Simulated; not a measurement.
# Ta, PBE: a self-consistent calculation at fixed positions

Program: an electronic-structure code (development build), plane waves with its own PAW datasets. The cell is a known structure type with other elements put in, at an estimated volume. It was generated, and needn't be a real material.

## Input

Lengths are in Å, energies in eV and positions fractional. Keys for the starting density, mixing and convergence are left out.

```yaml
crystal:
  lattice:
    - [-1.667867, 1.667867, 1.667867]
    - [1.667867, -1.667867, 1.667867]
    - [1.667867, 1.667867, -1.667867]
  atoms:
    - { symbol: Ta, position: [0.0, 0.0, 0.0] }
kpoints:
  mp_grid: { grid: [7, 7, 7], shift: [0.0, 0.0, 0.0] }
magnetization:
  spin_polarized: false
scf:
  occupations: { method: cold, width: 0.2128 }
  lower_state_search: "off"
hamiltonian:
  pseudopotentials: { kind: paw }
  xc: pbe
basis:
  ecutwfc: 420
```

## Result

- Free energy: -9932.2641 eV per cell, -9932.2641 eV per atom (its zero depends on the PAW datasets)
- Energy extrapolated to zero smearing: -9932.2728 eV per cell
- Valence electrons: 13
- k-points at the start of the run: 20
- Spin: not polarised

Electrons near each atom are the smooth valence density's integral over a sphere (radii in Å: Ta 1.40). The spheres may overlap, only waves up to 11 Å⁻¹ are summed, and the values aren't ionic charges.

| Atom | Electrons |
|---|---|
| Ta 1 | 11.28 |

Long-wave Fourier components of the smooth valence density, as its integral over the cell times exp(-iG·r), in electrons:

| h k l | d, Å | Re | Im |
|---|---|---|---|
| 0 0 1 | 2.359 | 4.63 | 0.00 |
| 0 1 0 | 2.359 | 4.63 | 0.00 |
| 0 1 -1 | 2.359 | 4.63 | 0.00 |
| 1 0 0 | 2.359 | 4.63 | 0.00 |
| 1 0 -1 | 2.359 | 4.63 | 0.00 |
| 1 -1 0 | 2.359 | 4.63 | 0.00 |
| 1 1 -1 | 1.668 | 2.24 | 0.00 |
| 1 -1 1 | 1.668 | 2.24 | 0.00 |
| 1 -1 -1 | 1.668 | 2.24 | 0.00 |
| 0 1 1 | 1.362 | 1.05 | 0.00 |
| 0 1 -2 | 1.362 | 1.05 | 0.00 |
| 0 2 -1 | 1.362 | 1.05 | 0.00 |
| 1 0 1 | 1.362 | 1.05 | 0.00 |
| 1 0 -2 | 1.362 | 1.05 | 0.00 |

This state isn't known to be the ground state.
